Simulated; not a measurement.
# Pb2Sb2O4Cl2, a composed functional: a self-consistent calculation at fixed positions

Program: an electronic-structure code (development build), plane waves with its own PAW datasets. The cell matches entry 9010005 of the Crystallography Open Database, at 1.029 times its volume per atom.

## Input

Lengths are in Å, energies in eV and positions fractional. Keys for the starting density, mixing and convergence are left out.

```yaml
crystal:
  lattice:
    - [5.655833, 0.0, 0.0]
    - [2.827916, -6.180231, 0.0]
    - [0.0, 0.0, -5.499371]
  atoms:
    - { symbol: Pb, position: [0.3812, 0.2376, 0.75] }
    - { symbol: Pb, position: [0.6188, 0.7624, 0.25] }
    - { symbol: Sb, position: [0.0795, 0.841, 0.75] }
    - { symbol: Sb, position: [0.9205, 0.159, 0.25] }
    - { symbol: O, position: [0.2183, 0.0, 0.0] }
    - { symbol: O, position: [0.7817, 0.0, 0.5] }
    - { symbol: O, position: [0.7817, 0.0, 0.0] }
    - { symbol: O, position: [0.2183, 0.0, 0.5] }
    - { symbol: Cl, position: [0.7458, 0.5084, 0.75] }
    - { symbol: Cl, position: [0.2542, 0.4916, 0.25] }
kpoints:
  mp_grid: { grid: [2, 2, 2], shift: [0, 0, 0] }
magnetization:
  spin_polarized: false
scf:
  occupations: { method: fermi_dirac, width: 0.0265 }
hamiltonian:
  pseudopotentials: { kind: paw }
  xc:
    exchange: pbe
    correlation: pbe
    exx: [{ coeff: 0.332, omega: 0.64 }, { coeff: 0.108 }]
basis:
  ecutwfc: 420
```

## Result

The hybrid ran on the mesh above. Its free energy and density were then corrected to a 4×3×4 mesh, by adding the change that a PBE run showed between the two meshes.

- Free energy: -41230.1200 eV per cell, -4123.0120 eV per atom (its zero depends on the PAW datasets)
- Valence electrons: 96
- k-points at the start of the run: 6
- Spin: not polarised

Electrons near each atom are the smooth valence density's integral over a sphere (radii in Å: Pb 1.40, Sb 1.40, O 0.95, Cl 1.28). The spheres may overlap, only waves up to 11 Å⁻¹ are summed, and the values aren't ionic charges.

| Atom | Electrons |
|---|---|
| Pb 1 | 11.73 |
| Pb 2 | 11.73 |
| Sb 3 | 13.19 |
| Sb 4 | 13.19 |
| O 5 | 5.73 |
| O 6 | 5.73 |
| O 7 | 5.73 |
| O 8 | 5.73 |
| Cl 9 | 6.21 |
| Cl 10 | 6.21 |

Long-wave Fourier components of the smooth valence density, as its integral over the cell times exp(-iG·r), in electrons:

| h k l | d, Å | Re | Im |
|---|---|---|---|
| 0 1 0 | 6.180 | 26.1 | 0.00 |
| 1 0 0 | 5.143 | 9.19 | 0.00 |
| 1 1 0 | 5.143 | 9.19 | 0.00 |
| 0 1 1 | 4.108 | 0.37 | 0.00 |
| 0 1 -1 | 4.108 | -0.37 | 0.00 |
| 1 0 1 | 3.756 | 13.0 | 0.00 |
| 1 0 -1 | 3.756 | -13.0 | 0.00 |
| 1 1 1 | 3.756 | -13.0 | 0.00 |
| 1 1 -1 | 3.756 | 13.0 | 0.00 |
| 1 2 0 | 3.330 | 15.7 | 0.00 |
| 1 -1 0 | 3.330 | 15.7 | 0.00 |
| 0 2 0 | 3.090 | 3.02 | 0.00 |
| 1 2 1 | 2.849 | -34.4 | 0.00 |
| 1 2 -1 | 2.849 | 34.4 | 0.00 |

This state isn't known to be the ground state.
